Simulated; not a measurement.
# S4InAs, LC-ωPBE: a self-consistent calculation at fixed positions

Program: an electronic-structure code (development build), plane waves with its own PAW datasets. The cell is a known structure type with other elements put in, then strained and with its atoms displaced. It was generated, and needn't be a real material.

## Input

Lengths are in Å, energies in eV and positions fractional. Keys for the starting density, mixing and convergence are left out.

```yaml
crystal:
  lattice:
    - [-0.000224, 6.095061, 0.155559]
    - [5.869797, -0.000224, 0.030133]
    - [2.910517, 2.922125, -4.474266]
  atoms:
    - { symbol: S, position: [0.405811, 0.41321, 0.757106] }
    - { symbol: S, position: [0.564065, 0.14104, 0.267932] }
    - { symbol: S, position: [0.911854, 0.810487, 0.777985] }
    - { symbol: S, position: [0.151031, 0.585938, 0.234357] }
    - { symbol: In, position: [0.005094, 0.014997, 0.015729] }
    - { symbol: As, position: [0.19639, 0.721218, 0.492362] }
kpoints:
  mp_grid: { grid: [2, 2, 3], shift: [0, 0, 0] }
magnetization:
  spin_polarized: false
scf:
  occupations: { method: gaussian, width: 0.0185 }
hamiltonian:
  pseudopotentials: { kind: paw }
  xc: lc_wpbe
basis:
  ecutwfc: 420
```

## Result

The hybrid ran on the mesh above. Its free energy and density were then corrected to a 4×4×4 mesh, by adding the change that a PBE run showed between the two meshes.

- Free energy: -14064.5124 eV per cell, -2344.0854 eV per atom (its zero depends on the PAW datasets)
- Valence electrons: 52
- k-points at the start of the run: 8
- Spin: not polarised

Electrons near each atom are the smooth valence density's integral over a sphere (radii in Å: S 1.32, In 1.40, As 1.40). The spheres may overlap, only waves up to 11 Å⁻¹ are summed, and the values aren't ionic charges.

| Atom | Electrons |
|---|---|
| S 1 | 5.07 |
| S 2 | 5.02 |
| S 3 | 5.45 |
| S 4 | 5.26 |
| In 5 | 11.24 |
| As 6 | 14.16 |

Long-wave Fourier components of the smooth valence density, as its integral over the cell times exp(-iG·r), in electrons:

| h k l | d, Å | Re | Im |
|---|---|---|---|
| 1 0 0 | 5.193 | 12.9 | -14.3 |
| 0 1 0 | 4.960 | 4.72 | 11.9 |
| 1 0 1 | 4.945 | 4.93 | 11.4 |
| 0 1 1 | 4.913 | 9.17 | -13.9 |
| 0 0 1 | 4.562 | -1.56 | -1.45 |
| 1 -1 0 | 4.227 | -2.25 | -3.69 |
| 1 1 1 | 4.225 | -0.44 | -5.24 |
| 1 1 0 | 3.171 | 16.3 | 15.0 |
| 1 -1 -1 | 3.147 | 17.0 | -7.83 |
| 1 -1 1 | 3.056 | 19.2 | 11.3 |
| 2 0 1 | 3.044 | 5.71 | 6.98 |
| 1 1 2 | 3.034 | 14.6 | -6.95 |
| 0 2 1 | 2.935 | 7.19 | 0.87 |
| 1 0 -1 | 2.780 | 5.75 | 8.42 |

This state isn't known to be the ground state.
